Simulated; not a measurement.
# S4Al2Cu2, r2SCAN +U: a self-consistent calculation at fixed positions

Program: an electronic-structure code (development build), plane waves with its own PAW datasets. The cell matches entry 1542201 of the Crystallography Open Database, at 1.012 times its volume per atom.

## Input

Lengths are in Å, energies in eV and positions fractional. Keys for the starting density, mixing and convergence are left out.

```yaml
crystal:
  lattice:
    - [-2.66612062, 2.66612062, 5.22985257]
    - [2.66612062, -2.66612062, 5.22985257]
    - [2.66612062, 2.66612062, -5.22985257]
  atoms:
    - { symbol: S, position: [0.375, 0.395, 0.52] }
    - { symbol: S, position: [0.605, 0.125, 0.98] }
    - { symbol: S, position: [0.875, 0.855, 0.48] }
    - { symbol: S, position: [0.145, 0.625, 0.02] }
    - { symbol: Al, position: [0.5, 0.5, 0.0] }
    - { symbol: Al, position: [0.25, 0.75, 0.5] }
    - { symbol: Cu, position: [0.0, 0.0, 0.0] }
    - { symbol: Cu, position: [0.75, 0.25, 0.5] }
kpoints:
  mp_grid: { grid: [4, 4, 5], shift: [0.5, 0.5, 0.5] }
magnetization:
  spin_polarized: true
scf:
  occupations: { method: fermi_dirac }
hamiltonian:
  pseudopotentials: { kind: paw }
  xc: r2scan
  hubbard:
    projectors: all-electron-ortho-atomic
    sites: [{ species: Cu, l: d, u_eff: 2.79 }]
basis:
  ecutwfc: 500
```

## Result

- Free energy: -17973.8513 eV per cell, -2246.7314 eV per atom (its zero depends on the PAW datasets)
- Energy extrapolated to zero smearing: -17973.8513 eV per cell
- Valence electrons: 68
- k-points at the start of the run: 26
- Spin: collinear, with every site's spin moment under 0.01 μB

Electrons near each atom are the smooth valence density's integral over a sphere (radii in Å: S 1.32, Al 1.40, Cu 1.40). The spheres may overlap, only waves up to 11 Å⁻¹ are summed, and the values aren't ionic charges.

| Atom | Electrons |
|---|---|
| S 1 | 5.58 |
| S 2 | 5.58 |
| S 3 | 5.58 |
| S 4 | 5.58 |
| Al 5 | 2.62 |
| Al 6 | 2.62 |
| Cu 7 | 18.66 |
| Cu 8 | 18.66 |

Long-wave Fourier components of the smooth valence density, as its integral over the cell times exp(-iG·r), in electrons:

| h k l | d, Å | Re | Im |
|---|---|---|---|
| 0 1 0 | 4.751 | 14.7 | -14.7 |
| 0 1 -1 | 4.751 | 14.7 | 14.7 |
| 1 0 0 | 4.751 | 14.7 | 14.7 |
| 1 0 -1 | 4.751 | 14.7 | -14.7 |
| 0 2 -1 | 3.058 | 30.4 | -10.9 |
| 1 1 0 | 3.058 | 30.4 | 10.9 |
| 1 1 -2 | 3.058 | 30.4 | 10.9 |
| 2 0 -1 | 3.058 | 30.4 | -10.9 |
| 1 2 -2 | 2.918 | 14.6 | -14.6 |
| 1 2 -1 | 2.918 | 14.6 | 14.6 |
| 2 1 -2 | 2.918 | 14.6 | 14.6 |
| 2 1 -1 | 2.918 | 14.6 | -14.6 |
| 1 -1 1 | 2.666 | 19.9 | 0.00 |
| 1 -1 -1 | 2.666 | 19.9 | 0.00 |

This state isn't known to be the ground state.
